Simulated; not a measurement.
# PdSeTe, PBE: a self-consistent calculation at fixed positions

Program: an electronic-structure code (development build), plane waves with its own PAW datasets. The cell is a crystal's, with a point defect. It was generated, and needn't be a real material.

## Input

Lengths are in Å, energies in eV and positions fractional. Keys for the starting density, mixing and convergence are left out.

```yaml
crystal:
  lattice:
    - [2.071852, 3.456878, 0.032991]
    - [-1.865407, 3.337687, 0.014312]
    - [0.026563, 0.038839, 5.563598]
  atoms:
    - { symbol: Pd, position: [0.020648, 0.97321, 0.003514] }
    - { symbol: Se, position: [0.320306, 0.343507, 0.240105] }
    - { symbol: Te, position: [0.645477, 0.673093, 0.778641] }
kpoints:
  mp_grid: { grid: [5, 5, 3], shift: [0.0, 0.5, 0.0] }
magnetization:
  spin_polarized: false
scf:
  occupations: { method: fermi_dirac }
  lower_state_search: "off"
hamiltonian:
  pseudopotentials: { kind: paw }
  xc: pbe
basis:
  ecutwfc: 420
```

## Result

- Free energy: -19422.5212 eV per cell, -6474.1737 eV per atom (its zero depends on the PAW datasets)
- Energy extrapolated to zero smearing: -19422.5011 eV per cell
- Valence electrons: 50
- k-points at the start of the run: 38
- Spin: not polarised

Electrons near each atom are the smooth valence density's integral over a sphere (radii in Å: Pd 1.40, Se 1.40, Te 1.40). The spheres may overlap, only waves up to 11 Å⁻¹ are summed, and the values aren't ionic charges.

| Atom | Electrons |
|---|---|
| Pd 1 | 17.49 |
| Se 2 | 14.89 |
| Te 3 | 14.11 |

Long-wave Fourier components of the smooth valence density, as the integral over the cell of the density times exp(-iG·r), in electrons:

| h k l | d, Å | Re | Im |
|---|---|---|---|
| 0 0 1 | 5.563 | 18.9 | -1.29 |
| 1 0 0 | 3.495 | 1.33 | -4.03 |
| 1 1 0 | 3.392 | 2.37 | 1.11 |
| 0 1 0 | 3.316 | 1.23 | 1.48 |
| 1 0 1 | 2.979 | -6.86 | -2.00 |
| 1 0 -1 | 2.940 | 26.9 | 0.36 |
| 1 1 1 | 2.914 | 27.5 | 1.05 |
| 1 1 -1 | 2.879 | -6.89 | -1.98 |
| 0 1 -1 | 2.849 | 26.3 | 1.23 |
| 0 1 1 | 2.847 | -6.60 | 4.25 |
| 0 0 2 | 2.781 | -7.50 | 1.38 |
| 1 0 2 | 2.192 | 12.9 | 0.18 |
| 1 1 2 | 2.165 | 18.1 | -1.91 |
| 1 0 -2 | 2.161 | 18.3 | 2.76 |

This state isn't known to be the ground state.
